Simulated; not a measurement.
# Zr2Cr4, PBE: a self-consistent calculation at fixed positions

Program: an electronic-structure code (development build), plane waves with its own PAW datasets. The cell is strained, with displaced atoms. It was generated, and needn't be a real material.

## Input

Lengths are in Å, energies in eV and positions fractional. Keys for the starting density, mixing and convergence are left out.

```yaml
crystal:
  lattice:
    - [0.105324, 3.659567, 3.722259]
    - [3.503736, 0.2554, 3.572184]
    - [3.592754, 3.59851, 0.166381]
  atoms:
    - { symbol: Zr, position: [0.001195, 0.999382, 0.002668] }
    - { symbol: Zr, position: [0.237427, 0.266577, 0.245316] }
    - { symbol: Cr, position: [0.61496, 0.641484, 0.629747] }
    - { symbol: Cr, position: [0.129496, 0.641853, 0.607205] }
    - { symbol: Cr, position: [0.615885, 0.638105, 0.117888] }
    - { symbol: Cr, position: [0.635658, 0.114926, 0.625654] }
kpoints:
  mp_grid: { grid: [5, 5, 5], shift: [0.5, 0.0, 0.5] }
magnetization:
  spin_polarized: false
scf:
  occupations: { method: fermi_dirac }
  lower_state_search: "off"
hamiltonian:
  pseudopotentials: { kind: paw }
  xc: pbe
basis:
  ecutwfc: 420
```

## Result

- Free energy: -21878.5344 eV per cell, -3646.4224 eV per atom (its zero depends on the PAW datasets)
- Energy extrapolated to zero smearing: -21878.4564 eV per cell
- Valence electrons: 80
- k-points at the start of the run: 63
- Spin: not polarised

Electrons near each atom are the smooth valence density's integral over a sphere (radii in Å: Zr 1.40, Cr 1.40). The spheres may overlap, only waves up to 11 Å⁻¹ are summed, and the values aren't ionic charges.

| Atom | Electrons |
|---|---|
| Zr 1 | 10.29 |
| Zr 2 | 10.27 |
| Cr 3 | 13.82 |
| Cr 4 | 13.88 |
| Cr 5 | 13.91 |
| Cr 6 | 13.97 |

Long-wave Fourier components of the smooth valence density, as the integral over the cell of the density times exp(-iG·r), in electrons:

| h k l | d, Å | Re | Im |
|---|---|---|---|
| 1 1 1 | 4.265 | -7.35 | -8.45 |
| 1 0 0 | 4.097 | -7.72 | 7.03 |
| 0 0 1 | 4.008 | -7.72 | 7.31 |
| 0 1 0 | 3.872 | -5.66 | 10.4 |
| 1 1 0 | 3.553 | 0.76 | 0.06 |
| 0 1 1 | 3.491 | -1.53 | 0.49 |
| 1 0 1 | 3.487 | -2.29 | -0.99 |
| 2 1 1 | 2.608 | 9.85 | 0.79 |
| 1 1 2 | 2.538 | 9.53 | 0.92 |
| 1 2 1 | 2.491 | 9.27 | -1.15 |
| 1 0 -1 | 2.489 | 9.25 | 1.55 |
| 1 -1 0 | 2.402 | 8.53 | 3.58 |
| 0 1 -1 | 2.385 | 8.44 | -2.31 |
| 2 2 1 | 2.203 | 12.5 | -15.4 |

This state isn't known to be the ground state. Spin polarisation was switched off, and a magnetic state may lie much lower.
